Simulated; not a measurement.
# EuInSe4Li2, PBE: a self-consistent calculation at fixed positions

Program: an electronic-structure code (development build), plane waves with its own PAW datasets. The cell is a known structure type with other elements put in, at an estimated volume. It was generated, and needn't be a real material.

## Input

Lengths are in Å, energies in eV and positions fractional. Keys for the starting density, mixing and convergence are left out.

```yaml
crystal:
  lattice:
    - [-3.50553373, 3.50553373, 4.12220412]
    - [3.50553373, -3.50553373, 4.12220412]
    - [3.50553373, 3.50553373, -4.12220412]
  atoms:
    - { symbol: Eu, position: [0.0, 0.0, 0.0] }
    - { symbol: In, position: [0.5, 0.5, 0.0] }
    - { symbol: Se, position: [0.46722, 0.46722, 0.60724] }
    - { symbol: Se, position: [0.53278, 0.14002, 0.0] }
    - { symbol: Se, position: [0.85998, 0.85998, 0.39276] }
    - { symbol: Se, position: [0.14002, 0.53278, 0.0] }
    - { symbol: Li, position: [0.75, 0.25, 0.5] }
    - { symbol: Li, position: [0.25, 0.75, 0.5] }
kpoints:
  mp_grid: { grid: [4, 4, 4], shift: [0.0, 0.0, 0.0] }
magnetization:
  spin_polarized: true
scf:
  occupations: { method: fermi_dirac, width: 0.1306 }
hamiltonian:
  pseudopotentials: { kind: paw }
  xc: pbe
basis:
  ecutwfc: 420
```

## Result

- Free energy: -36657.6438 eV per cell, -4582.2055 eV per atom (its zero depends on the PAW datasets)
- Energy extrapolated to zero smearing: -36657.4630 eV per cell
- Valence electrons: 100
- k-points at the start of the run: 13
- Spin: collinear
- Total spin moment of the cell: about 6.5 μB

Electrons near each atom are the smooth valence density's integral over a sphere (radii in Å: Eu 1.40, In 1.40, Se 1.40, Li 1.40). The spheres may overlap, only waves up to 11 Å⁻¹ are summed, and the values aren't ionic charges. The spin moments are the program's own, from other spheres that don't overlap.

| Atom | Electrons | Spin moment, μB |
|---|---|---|
| Eu 1 | 14.57 | 6.64 |
| In 2 | 11.98 | 0.00 |
| Se 3 | 15.13 | -0.04 |
| Se 4 | 15.13 | -0.04 |
| Se 5 | 15.13 | -0.04 |
| Se 6 | 15.13 | -0.04 |
| Li 7 | 2.67 | 0.00 |
| Li 8 | 2.67 | 0.00 |

Long-wave Fourier components of the smooth valence density, as its integral over the cell times exp(-iG·r), in electrons:

| h k l | d, Å | Re | Im |
|---|---|---|---|
| 0 1 0 | 5.341 | -6.61 | 0.00 |
| 0 1 -1 | 5.341 | -6.61 | 0.00 |
| 1 0 0 | 5.341 | -6.61 | 0.00 |
| 1 0 -1 | 5.341 | -6.61 | 0.00 |
| 0 0 1 | 4.958 | 24.8 | 0.00 |
| 1 -1 0 | 4.958 | 24.8 | 0.00 |
| 1 1 -1 | 4.122 | -7.08 | 0.00 |
| 1 -1 1 | 3.506 | -14.2 | 0.00 |
| 1 -1 -1 | 3.506 | -14.2 | 0.00 |
| 0 2 -1 | 3.170 | 19.5 | -35.7 |
| 1 1 0 | 3.170 | 19.5 | 35.7 |
| 1 1 -2 | 3.170 | 19.5 | 35.7 |
| 2 0 -1 | 3.170 | 19.5 | -35.7 |
| 0 1 1 | 2.931 | 7.86 | -21.7 |

This state isn't known to be the ground state.
